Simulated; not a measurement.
# Ni12Zr4, PBE: a self-consistent calculation at fixed positions

Program: an electronic-structure code (development build), plane waves with its own PAW datasets. The cell is strained, with displaced atoms. It was generated, and needn't be a real material.

## Input

Lengths are in Å, energies in eV and positions fractional. Keys for the starting density, mixing and convergence are left out.

```yaml
crystal:
  lattice:
    - [5.267012, 0.051741, -0.049296]
    - [-2.628683, 4.482118, 4.236135]
    - [2.54871, -4.509875, 4.216475]
  atoms:
    - { symbol: Ni, position: [0.849146, 0.964471, 0.294946] }
    - { symbol: Ni, position: [0.84022, 0.461586, 0.790133] }
    - { symbol: Ni, position: [0.171329, 0.308405, 0.466279] }
    - { symbol: Ni, position: [0.142898, 0.785916, 0.937034] }
    - { symbol: Ni, position: [0.299328, 0.234628, 0.068492] }
    - { symbol: Ni, position: [0.303321, 0.715496, 0.528515] }
    - { symbol: Ni, position: [0.172006, 0.551917, 0.212936] }
    - { symbol: Ni, position: [0.170835, 0.03774, 0.706954] }
    - { symbol: Ni, position: [0.824098, 0.190656, 0.040895] }
    - { symbol: Ni, position: [0.809918, 0.678692, 0.543029] }
    - { symbol: Ni, position: [0.676095, 0.312198, 0.47728] }
    - { symbol: Ni, position: [0.68914, 0.803453, 0.93784] }
    - { symbol: Zr, position: [0.318522, 0.946969, 0.264177] }
    - { symbol: Zr, position: [0.333899, 0.468362, 0.798581] }
    - { symbol: Zr, position: [0.643701, 0.56247, 0.228037] }
    - { symbol: Zr, position: [0.689981, 0.065064, 0.69777] }
kpoints:
  mp_grid: { grid: [4, 3, 3], shift: [0.5, 0.0, 0.5] }
magnetization:
  spin_polarized: false
scf:
  occupations: { method: fermi_dirac }
  lower_state_search: "off"
hamiltonian:
  pseudopotentials: { kind: paw }
  xc: pbe
basis:
  ecutwfc: 420
```

## Result

- Free energy: -86817.5446 eV per cell, -5426.0965 eV per atom (its zero depends on the PAW datasets)
- Energy extrapolated to zero smearing: -86817.4574 eV per cell
- Valence electrons: 264
- k-points at the start of the run: 18
- Spin: not polarised

Electrons near each atom are the smooth valence density's integral over a sphere (radii in Å: Ni 1.38, Zr 1.40). The spheres may overlap, only waves up to 11 Å⁻¹ are summed, and the values aren't ionic charges.

| Atom | Electrons |
|---|---|
| Ni 1 | 18.02 |
| Ni 2 | 18.08 |
| Ni 3 | 18.06 |
| Ni 4 | 17.94 |
| Ni 5 | 17.95 |
| Ni 6 | 18.05 |
| Ni 7 | 18.12 |
| Ni 8 | 17.95 |
| Ni 9 | 17.91 |
| Ni 10 | 18.12 |
| Ni 11 | 18.01 |
| Ni 12 | 18.00 |
| Zr 13 | 10.41 |
| Zr 14 | 10.50 |
| Zr 15 | 10.49 |
| Zr 16 | 10.43 |

Long-wave Fourier components of the smooth valence density, as its integral over the cell times exp(-iG·r), in electrons:

| h k l | d, Å | Re | Im |
|---|---|---|---|
| 0 0 1 | 6.194 | -4.04 | 2.27 |
| 0 1 0 | 6.155 | -6.20 | 2.47 |
| 1 0 0 | 4.590 | 23.5 | -0.81 |
| 0 1 -1 | 4.521 | 21.1 | 0.72 |
| 1 -1 1 | 4.512 | 25.5 | 1.25 |
| 1 -1 0 | 4.507 | 3.89 | 1.03 |
| 1 0 1 | 4.432 | -4.12 | 2.26 |
| 0 1 1 | 4.226 | 6.48 | 0.26 |
| 1 0 -1 | 3.225 | 10.5 | -2.52 |
| 1 1 0 | 3.186 | 4.64 | 3.52 |
| 1 -2 1 | 3.160 | 0.41 | -1.93 |
| 1 -1 2 | 3.144 | -5.03 | 2.73 |
| 1 -1 -1 | 3.139 | -23.9 | 10.9 |
| 1 -2 0 | 3.104 | 15.7 | 8.98 |

This state isn't known to be the ground state.
